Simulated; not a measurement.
# AgLi2Sb, r2SCAN: a self-consistent calculation at fixed positions

Program: an electronic-structure code (development build), plane waves with its own PAW datasets. The cell is a known structure type with other elements put in, at an estimated volume. It was generated, and needn't be a real material.

## Input

Lengths are in Å, energies in eV and positions fractional. Keys for the starting density, mixing and convergence are left out.

```yaml
crystal:
  lattice:
    - [0.0, 3.208896, 3.208896]
    - [3.208896, 0.0, 3.208896]
    - [3.208896, 3.208896, 0.0]
  atoms:
    - { symbol: Ag, position: [0.75, 0.75, 0.75] }
    - { symbol: Li, position: [0.5, 0.5, 0.5] }
    - { symbol: Sb, position: [0.0, 0.0, 0.0] }
    - { symbol: Li, position: [0.25, 0.25, 0.25] }
kpoints:
  mp_grid: { grid: [5, 5, 5], shift: [0.0, 0.0, 0.0] }
magnetization:
  spin_polarized: false
scf:
  occupations: { method: fermi_dirac }
  lower_state_search: "off"
hamiltonian:
  pseudopotentials: { kind: paw }
  xc: r2scan
basis:
  ecutwfc: 500
```

## Result

- Free energy: -14515.2176 eV per cell, -3628.8044 eV per atom (its zero depends on the PAW datasets)
- Energy extrapolated to zero smearing: -14515.2169 eV per cell
- Valence electrons: 40
- k-points at the start of the run: 10
- Spin: not polarised

Electrons near each atom are the smooth valence density's integral over a sphere (radii in Å: Ag 1.40, Li 1.40, Sb 1.40). The spheres may overlap, only waves up to 11 Å⁻¹ are summed, and the values aren't ionic charges.

| Atom | Electrons |
|---|---|
| Ag 1 | 18.23 |
| Li 2 | 2.68 |
| Sb 3 | 13.32 |
| Li 4 | 2.78 |

Long-wave Fourier components of the smooth valence density, as its integral over the cell times exp(-iG·r), in electrons:

| h k l | d, Å | Re | Im |
|---|---|---|---|
| 0 0 1 | 3.705 | 8.39 | 12.3 |
| 0 1 0 | 3.705 | 8.39 | 12.3 |
| 1 0 0 | 3.705 | 8.39 | 12.3 |
| 1 1 1 | 3.705 | 8.39 | -12.3 |
| 0 1 1 | 3.209 | -3.84 | 0.00 |
| 1 0 1 | 3.209 | -3.84 | 0.00 |
| 1 1 0 | 3.209 | -3.84 | 0.00 |
| 0 1 -1 | 2.269 | 19.6 | 0.00 |
| 1 0 -1 | 2.269 | 19.6 | 0.00 |
| 1 1 2 | 2.269 | 19.6 | 0.00 |
| 1 2 1 | 2.269 | 19.6 | 0.00 |
| 1 -1 0 | 2.269 | 19.6 | 0.00 |
| 2 1 1 | 2.269 | 19.6 | 0.00 |
| 1 1 -1 | 1.935 | 4.10 | 6.48 |

This state isn't known to be the ground state.
